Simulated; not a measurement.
# PrO, a composed functional: a self-consistent calculation at fixed positions

Program: an electronic-structure code (development build), plane waves with its own PAW datasets. The cell is a known structure type with other elements put in, then strained and with its atoms displaced. It was generated, and needn't be a real material.

## Input

Lengths are in Å, energies in eV and positions fractional. Keys for the starting density, mixing and convergence are left out.

```yaml
crystal:
  lattice:
    - [0.016971, 2.617754, 2.689419]
    - [2.626001, 0.019217, 2.687173]
    - [2.630441, 2.619948, 0.014777]
  atoms:
    - { symbol: Pr, position: [0.975623, 0.014223, 0.00312] }
    - { symbol: O, position: [0.479709, 0.520745, 0.506425] }
kpoints:
  mp_grid: { grid: [6, 6, 6], shift: [0.0, 0.0, 0.0] }
magnetization:
  spin_polarized: true
scf:
  occupations: { method: cold, width: 0.2138 }
hamiltonian:
  pseudopotentials: { kind: paw }
  xc: { exchange: r2scan, correlation: pbe }
basis:
  ecutwfc: 500
```

## Result

- Free energy: -7519.7569 eV per cell, -3759.8784 eV per atom (its zero depends on the PAW datasets)
- Energy extrapolated to zero smearing: -7519.7618 eV per cell
- Valence electrons: 19
- k-points at the start of the run: 112
- Spin: collinear
- Total spin moment of the cell: about 2.7 μB

Electrons near each atom are the smooth valence density's integral over a sphere (radii in Å: Pr 1.40, O 0.95). The spheres may overlap, only waves up to 11 Å⁻¹ are summed, and the values aren't ionic charges. The spin moments are the program's own, from other spheres that don't overlap.

| Atom | Electrons | Spin moment, μB |
|---|---|---|
| Pr 1 | 10.49 | 2.34 |
| O 2 | 5.64 | -0.05 |

Long-wave Fourier components of the smooth valence density, as its integral over the cell times exp(-iG·r), in electrons:

| h k l | d, Å | Re | Im |
|---|---|---|---|
| 1 1 1 | 3.063 | 1.26 | 0.46 |
| 0 0 1 | 3.041 | 1.23 | 0.07 |
| 1 0 0 | 3.037 | 1.18 | 0.30 |
| 0 1 0 | 3.034 | 1.23 | 0.08 |
| 1 1 0 | 2.681 | 9.03 | 0.29 |
| 0 1 1 | 2.620 | 8.68 | -1.21 |
| 1 0 1 | 2.609 | 8.68 | 0.97 |
| 1 2 1 | 1.878 | 4.69 | -0.56 |
| 2 1 1 | 1.876 | 4.69 | 0.62 |
| 1 0 -1 | 1.869 | 4.60 | 0.79 |
| 0 1 -1 | 1.864 | 4.69 | -0.38 |
| 1 1 2 | 1.856 | 4.63 | -0.18 |
| 1 -1 0 | 1.841 | 4.40 | 1.13 |
| 2 2 1 | 1.615 | -1.04 | 0.20 |

This state isn't known to be the ground state. An open f shell has many self-consistent states, and a run often ends in a higher one.
